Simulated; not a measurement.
# Pb2Ag2Br2O2Si2Mn2Ca2, PBE: a self-consistent calculation at fixed positions

Program: an electronic-structure code (development build), plane waves with its own PAW datasets. The cell is a stack of two films. It was generated, and needn't be a real material.

## Input

Lengths are in Å, energies in eV and positions fractional. Keys for the starting density, mixing and convergence are left out.

```yaml
crystal:
  lattice:
    - [9.543431, 0.029707, -0.067091]
    - [-0.012533, -4.02422, -0.021144]
    - [-0.05864, 0.043804, 8.284704]
  atoms:
    - { symbol: Pb, position: [0.839618, 0.800845, 0.377263] }
    - { symbol: Pb, position: [0.074556, 0.316592, 0.145386] }
    - { symbol: Ag, position: [0.261622, 0.756368, 0.390448] }
    - { symbol: Ag, position: [0.589546, 0.22547, 0.108693] }
    - { symbol: Br, position: [0.502758, 0.76706, 0.365469] }
    - { symbol: Br, position: [0.337379, 0.30041, 0.113682] }
    - { symbol: O, position: [0.915232, 0.719854, 0.126243] }
    - { symbol: O, position: [0.941506, 0.314232, 0.391629] }
    - { symbol: Si, position: [0.422412, 0.132202, 0.899471] }
    - { symbol: Si, position: [0.952968, 0.749053, 0.867837] }
    - { symbol: Mn, position: [0.157346, 0.177828, 0.80787] }
    - { symbol: Mn, position: [0.013098, 0.706333, 0.616434] }
    - { symbol: Ca, position: [0.784108, 0.26355, 0.73533] }
    - { symbol: Ca, position: [0.398236, 0.673095, 0.727354] }
kpoints:
  mp_grid: { grid: [2, 5, 2], shift: [0.5, 0.5, 0.5] }
magnetization:
  spin_polarized: false
scf:
  occupations: { method: fermi_dirac }
  lower_state_search: "off"
hamiltonian:
  pseudopotentials: { kind: paw }
  xc: pbe
basis:
  ecutwfc: 420
```

## Result

- Free energy: -58386.4232 eV per cell, -4170.4588 eV per atom (its zero depends on the PAW datasets)
- Energy extrapolated to zero smearing: -58386.1995 eV per cell
- Valence electrons: 150
- k-points at the start of the run: 10
- Spin: not polarised

Electrons near each atom are the smooth valence density's integral over a sphere (radii in Å: Pb 1.40, Ag 1.40, Br 1.40, O 0.95, Si 1.40, Mn 1.40, Ca 1.40). The spheres may overlap, only waves up to 11 Å⁻¹ are summed, and the values aren't ionic charges.

| Atom | Electrons |
|---|---|
| Pb 1 | 12.13 |
| Pb 2 | 12.08 |
| Ag 3 | 18.11 |
| Ag 4 | 18.07 |
| Br 5 | 6.23 |
| Br 6 | 6.56 |
| O 7 | 5.57 |
| O 8 | 5.57 |
| Si 9 | 3.99 |
| Si 10 | 3.38 |
| Mn 11 | 14.11 |
| Mn 12 | 14.38 |
| Ca 13 | 8.46 |
| Ca 14 | 8.73 |

Long-wave Fourier components of the smooth valence density, as its integral over the cell times exp(-iG·r), in electrons:

| h k l | d, Å | Re | Im |
|---|---|---|---|
| 1 0 0 | 9.543 | 19.7 | -14.0 |
| 0 0 1 | 8.284 | -3.73 | -12.8 |
| 1 0 -1 | 6.300 | -20.9 | -5.59 |
| 1 0 1 | 6.212 | -8.05 | 11.3 |
| 2 0 0 | 4.771 | 8.50 | 1.51 |
| 2 0 -1 | 4.160 | 8.60 | -20.3 |
| 0 0 2 | 4.142 | -16.1 | -2.63 |
| 2 0 1 | 4.109 | 9.96 | -22.6 |
| 0 1 0 | 4.024 | -2.10 | 1.75 |
| 1 0 -2 | 3.819 | -17.6 | 4.31 |
| 1 0 2 | 3.780 | 9.12 | 4.39 |
| 1 -1 0 | 3.716 | -12.9 | -7.01 |
| 1 1 0 | 3.699 | 2.54 | 9.35 |
| 0 1 -1 | 3.635 | -0.82 | -44.5 |

This state isn't known to be the ground state.
